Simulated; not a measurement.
# B2Zn2Na4Au4Lu2, r2SCAN: a self-consistent calculation at fixed positions

Program: an electronic-structure code (development build), plane waves with its own PAW datasets. The cell is a stack of two films. It was generated, and needn't be a real material.

## Input

Lengths are in Å, energies in eV and positions fractional. Keys for the starting density, mixing and convergence are left out.

```yaml
crystal:
  lattice:
    - [8.483526, -0.044154, -0.091643]
    - [0.028223, -5.308121, -0.011191]
    - [-0.080138, 0.01531, 7.431207]
  atoms:
    - { symbol: B, position: [0.743879, 0.31136, 0.293948] }
    - { symbol: B, position: [0.239106, 0.81646, 0.325436] }
    - { symbol: Zn, position: [0.245577, 0.55479, 0.062324] }
    - { symbol: Zn, position: [0.240179, 0.072342, 0.077379] }
    - { symbol: Na, position: [0.412868, 0.31353, 0.411339] }
    - { symbol: Na, position: [0.568618, 0.805805, 0.204613] }
    - { symbol: Na, position: [0.916496, 0.814125, 0.210245] }
    - { symbol: Na, position: [0.07669, 0.322843, 0.41299] }
    - { symbol: Au, position: [0.673956, 0.487124, 0.632804] }
    - { symbol: Au, position: [0.671839, 0.995683, 0.647676] }
    - { symbol: Au, position: [0.303925, 0.751223, 0.823961] }
    - { symbol: Au, position: [0.047436, 0.258302, 0.833547] }
    - { symbol: Lu, position: [0.95114, 0.754174, 0.822137] }
    - { symbol: Lu, position: [0.397471, 0.247556, 0.83126] }
kpoints:
  mp_grid: { grid: [2, 4, 3], shift: [0.5, 0.5, 0.5] }
magnetization:
  spin_polarized: false
scf:
  occupations: { method: fermi_dirac }
  lower_state_search: "off"
hamiltonian:
  pseudopotentials: { kind: paw }
  xc: r2scan
basis:
  ecutwfc: 500
```

## Result

- Free energy: -95053.2141 eV per cell, -6789.5153 eV per atom (its zero depends on the PAW datasets)
- Energy extrapolated to zero smearing: -95053.0857 eV per cell
- Valence electrons: 192
- k-points at the start of the run: 12
- Spin: not polarised

Electrons near each atom are the smooth valence density's integral over a sphere (radii in Å: B 1.15, Zn 1.40, Na 1.40, Au 1.40, Lu 1.40). The spheres may overlap, only waves up to 11 Å⁻¹ are summed, and the values aren't ionic charges.

| Atom | Electrons |
|---|---|
| B 1 | 2.02 |
| B 2 | 2.22 |
| Zn 3 | 11.89 |
| Zn 4 | 11.57 |
| Na 5 | 8.32 |
| Na 6 | 8.23 |
| Na 7 | 8.29 |
| Na 8 | 8.24 |
| Au 9 | 17.85 |
| Au 10 | 17.85 |
| Au 11 | 18.17 |
| Au 12 | 17.94 |
| Lu 13 | 22.77 |
| Lu 14 | 22.97 |

Long-wave Fourier components of the smooth valence density, as its integral over the cell times exp(-iG·r), in electrons:

| h k l | d, Å | Re | Im |
|---|---|---|---|
| 1 0 0 | 8.482 | -0.90 | -20.8 |
| 0 0 1 | 7.430 | 24.2 | 59.2 |
| 1 0 -1 | 5.649 | 20.8 | -41.8 |
| 1 0 1 | 5.530 | 11.0 | -41.4 |
| 0 1 0 | 5.308 | -0.90 | -1.72 |
| 1 1 0 | 4.521 | -18.8 | 20.6 |
| 1 -1 0 | 4.478 | 17.6 | -11.6 |
| 0 1 -1 | 4.327 | 1.85 | 14.3 |
| 0 1 1 | 4.311 | 11.9 | 11.2 |
| 2 0 0 | 4.241 | -1.50 | 6.55 |
| 1 1 -1 | 3.888 | 10.5 | 7.34 |
| 1 -1 -1 | 3.849 | -13.1 | -4.23 |
| 1 1 1 | 3.837 | -16.4 | 5.72 |
| 1 -1 1 | 3.822 | 18.7 | -7.31 |

This state isn't known to be the ground state.
